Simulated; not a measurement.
# Hf2B2Te2, a composed functional: a self-consistent calculation at fixed positions

Program: an electronic-structure code (development build), plane waves with its own PAW datasets. The cell is a known structure type with other elements put in, then strained and with its atoms displaced. It was generated, and needn't be a real material.

## Input

Lengths are in Å, energies in eV and positions fractional. Keys for the starting density, mixing and convergence are left out.

```yaml
crystal:
  lattice:
    - [3.588531, -0.012291, -0.007625]
    - [-0.012291, 3.367647, -0.043608]
    - [-0.020216, -0.115615, 9.435497]
  atoms:
    - { symbol: Hf, position: [0.045489, 0.470815, 0.201487] }
    - { symbol: Hf, position: [0.431735, 0.998779, 0.777242] }
    - { symbol: B, position: [0.95644, 0.932165, 0.023776] }
    - { symbol: B, position: [0.615145, 0.420373, 0.009653] }
    - { symbol: Te, position: [0.037978, 0.513684, 0.66255] }
    - { symbol: Te, position: [0.547502, 0.035826, 0.329353] }
kpoints:
  mp_grid: { grid: [3, 3, 1], shift: [0, 0, 0] }
magnetization:
  spin_polarized: false
scf:
  occupations: { method: fermi_dirac }
hamiltonian:
  pseudopotentials: { kind: paw }
  xc: { preset: r2scan0, exx: 0.339 }
basis:
  ecutwfc: 500
```

## Result

The hybrid ran on the mesh above. Its free energy and density were then corrected to a 5×5×2 mesh, by adding the change that an r2SCAN run showed between the two meshes.

- Free energy: -45754.7534 eV per cell, -7625.7922 eV per atom (its zero depends on the PAW datasets)
- Valence electrons: 90
- k-points at the start of the run: 5
- Spin: not polarised

Electrons near each atom are the smooth valence density's integral over a sphere (radii in Å: Hf 1.40, B 1.15, Te 1.40). The spheres may overlap, only waves up to 11 Å⁻¹ are summed, and the values aren't ionic charges.

| Atom | Electrons |
|---|---|
| Hf 1 | 24.29 |
| Hf 2 | 24.22 |
| B 3 | 2.55 |
| B 4 | 2.48 |
| Te 5 | 14.66 |
| Te 6 | 14.50 |

Long-wave Fourier components of the smooth valence density, as its integral over the cell times exp(-iG·r), in electrons:

| h k l | d, Å | Re | Im |
|---|---|---|---|
| 0 0 1 | 9.433 | 2.19 | -0.23 |
| 0 0 2 | 4.717 | -46.3 | -6.67 |
| 1 0 0 | 3.588 | 1.59 | -11.2 |
| 0 1 0 | 3.367 | 0.10 | -4.81 |
| 1 0 -1 | 3.359 | -5.26 | 15.1 |
| 1 0 1 | 3.349 | 9.91 | -18.1 |
| 0 1 -1 | 3.196 | 4.21 | -18.0 |
| 0 1 1 | 3.146 | -7.58 | 16.9 |
| 0 0 3 | 3.144 | -0.96 | -4.09 |
| 1 0 -2 | 2.862 | 6.42 | 41.1 |
| 1 0 2 | 2.850 | -2.25 | -18.6 |
| 0 1 -2 | 2.774 | -3.62 | -26.5 |
| 0 1 2 | 2.708 | -2.12 | 31.8 |
| 1 -1 0 | 2.464 | -41.1 | 1.41 |

This state isn't known to be the ground state.
